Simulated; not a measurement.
# Cd6As4, r2SCAN with spin-orbit coupling: a self-consistent calculation at fixed positions

Program: an electronic-structure code (development build), plane waves with its own PAW datasets. The cell is a known structure type with other elements put in, at an estimated volume. It was generated, and needn't be a real material.

## Input

Lengths are in Å, energies in eV and positions fractional. Keys for the starting density, mixing and convergence are left out.

```yaml
crystal:
  lattice:
    - [6.564729, 0.0, 0.0]
    - [0.0, 6.564729, 0.0]
    - [0.0, 0.0, 6.564729]
  atoms:
    - { symbol: Cd, position: [0.0, 0.5, 0.5] }
    - { symbol: Cd, position: [0.0, 0.5, 0.0] }
    - { symbol: Cd, position: [0.5, 0.0, 0.5] }
    - { symbol: Cd, position: [0.0, 0.0, 0.5] }
    - { symbol: Cd, position: [0.5, 0.0, 0.0] }
    - { symbol: Cd, position: [0.5, 0.5, 0.0] }
    - { symbol: As, position: [0.25, 0.25, 0.25] }
    - { symbol: As, position: [0.25, 0.75, 0.75] }
    - { symbol: As, position: [0.75, 0.75, 0.25] }
    - { symbol: As, position: [0.75, 0.25, 0.75] }
kpoints:
  mp_grid: { grid: [3, 3, 3], shift: [0.0, 0.0, 0.0] }
magnetization:
  noncollinear: true
  spin_orbit: true
scf:
  occupations: { method: fermi_dirac }
hamiltonian:
  pseudopotentials: { kind: paw_fr }
  xc: r2scan
basis:
  ecutwfc: 500
```

## Result

- Free energy: -69006.6938 eV per cell, -6900.6694 eV per atom (its zero depends on the PAW datasets)
- Energy extrapolated to zero smearing: -69006.6417 eV per cell
- Valence electrons: 180
- k-points at the start of the run: 4
- Spin: spinor wavefunctions, with every site's spin moment under 0.01 μB

Electrons near each atom are the smooth valence density's integral over a sphere (radii in Å: Cd 1.40, As 1.40). The spheres may overlap, only waves up to 11 Å⁻¹ are summed, and the values aren't ionic charges.

| Atom | Electrons |
|---|---|
| Cd 1 | 18.61 |
| Cd 2 | 18.61 |
| Cd 3 | 18.61 |
| Cd 4 | 18.61 |
| Cd 5 | 18.61 |
| Cd 6 | 18.61 |
| As 7 | 13.99 |
| As 8 | 13.99 |
| As 9 | 13.99 |
| As 10 | 13.99 |

Long-wave Fourier components of the smooth valence density, as the integral over the cell of the density times exp(-iG·r), in electrons:

| h k l | d, Å | Re | Im |
|---|---|---|---|
| 0 1 1 | 4.642 | -32.9 | 0.00 |
| 0 1 -1 | 4.642 | -32.9 | 0.00 |
| 1 0 1 | 4.642 | -32.9 | 0.00 |
| 1 0 -1 | 4.642 | -32.9 | 0.00 |
| 1 1 0 | 4.642 | -32.9 | 0.00 |
| 1 -1 0 | 4.642 | -32.9 | 0.00 |
| 1 1 1 | 3.790 | 0.00 | 46.1 |
| 1 1 -1 | 3.790 | 0.00 | -46.1 |
| 1 -1 1 | 3.790 | 0.00 | -46.1 |
| 1 -1 -1 | 3.790 | 0.00 | 46.1 |
| 0 0 2 | 3.282 | 42.7 | 0.00 |
| 0 2 0 | 3.282 | 42.7 | 0.00 |
| 2 0 0 | 3.282 | 42.7 | 0.00 |
| 1 1 2 | 2.680 | -24.8 | 0.00 |

This state isn't known to be the ground state.
